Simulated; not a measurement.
# K4F10Sb2, a composed functional: a self-consistent calculation at fixed positions

Program: an electronic-structure code (development build), plane waves with its own PAW datasets. The cell is disordered. It was generated, and needn't be a real material.

## Input

Lengths are in Å, energies in eV and positions fractional. Keys for the starting density, mixing and convergence are left out.

```yaml
crystal:
  lattice:
    - [6.019839, 1.347892, -0.133674]
    - [-0.867193, 7.301, 0.746495]
    - [0.496099, -0.72486, 6.342084]
  atoms:
    - { symbol: K, position: [0.956139, 0.062161, 0.343178] }
    - { symbol: K, position: [0.897251, 0.845671, 0.843324] }
    - { symbol: F, position: [0.569828, 0.294736, 0.161867] }
    - { symbol: F, position: [0.967808, 0.255912, 0.782326] }
    - { symbol: F, position: [0.972555, 0.729709, 0.455993] }
    - { symbol: F, position: [0.285297, 0.793397, 0.223101] }
    - { symbol: F, position: [0.235773, 0.819472, 0.537922] }
    - { symbol: F, position: [0.171548, 0.594738, 0.577803] }
    - { symbol: F, position: [0.617181, 0.310457, 0.415021] }
    - { symbol: F, position: [0.369519, 0.216137, 0.329354] }
    - { symbol: F, position: [0.583235, 0.066703, 0.077317] }
    - { symbol: F, position: [0.465009, 0.800795, 0.831936] }
    - { symbol: K, position: [0.506808, 0.428507, 0.789752] }
    - { symbol: K, position: [0.085717, 0.482997, 0.176619] }
    - { symbol: Sb, position: [0.627901, 0.661922, 0.396039] }
    - { symbol: Sb, position: [0.490075, 0.021468, 0.583547] }
kpoints:
  mp_grid: { grid: [3, 3, 3], shift: [0.5, 0.0, 0.5] }
magnetization:
  spin_polarized: false
scf:
  occupations: { method: cold, width: 0.1079 }
  lower_state_search: "off"
hamiltonian:
  pseudopotentials: { kind: paw }
  xc: { exchange: { rpw86: 0.87, pbe: 0.13 }, correlation: lda }
basis:
  ecutwfc: 420
```

## Result

- Free energy: -27694.5036 eV per cell, -1730.9065 eV per atom (its zero depends on the PAW datasets)
- Energy extrapolated to zero smearing: -27694.5065 eV per cell
- Valence electrons: 136
- k-points at the start of the run: 14
- Spin: not polarised

Electrons near each atom are the smooth valence density's integral over a sphere (radii in Å: K 1.40, F 0.96, Sb 1.40). The spheres may overlap, only waves up to 11 Å⁻¹ are summed, and the values aren't ionic charges.

| Atom | Electrons |
|---|---|
| K 1 | 7.86 |
| K 2 | 7.84 |
| F 3 | 6.62 |
| F 4 | 6.62 |
| F 5 | 6.70 |
| F 6 | 6.64 |
| F 7 | 6.69 |
| F 8 | 6.66 |
| F 9 | 6.69 |
| F 10 | 6.71 |
| F 11 | 6.57 |
| F 12 | 6.65 |
| K 13 | 7.87 |
| K 14 | 7.84 |
| Sb 15 | 12.77 |
| Sb 16 | 12.81 |

Long-wave Fourier components of the smooth valence density, as the integral over the cell of the density times exp(-iG·r), in electrons:

| h k l | d, Å | Re | Im |
|---|---|---|---|
| 0 1 0 | 7.352 | 6.44 | 9.32 |
| 0 0 1 | 6.398 | -28.6 | -9.98 |
| 1 0 0 | 6.137 | -21.6 | -1.10 |
| 1 1 0 | 4.961 | 3.68 | 11.5 |
| 0 1 -1 | 4.885 | 5.64 | -17.0 |
| 0 1 1 | 4.770 | -7.86 | -8.18 |
| 1 0 1 | 4.501 | 3.27 | 7.50 |
| 1 -1 0 | 4.496 | -16.0 | -8.42 |
| 1 0 -1 | 4.361 | 2.86 | 2.82 |
| 1 1 1 | 3.939 | 5.43 | 1.03 |
| 1 1 -1 | 3.903 | -5.75 | 3.12 |
| 1 -1 1 | 3.745 | -10.8 | 11.0 |
| 0 2 0 | 3.676 | -17.5 | 0.76 |
| 1 -1 -1 | 3.615 | 13.2 | 13.6 |

This state isn't known to be the ground state.
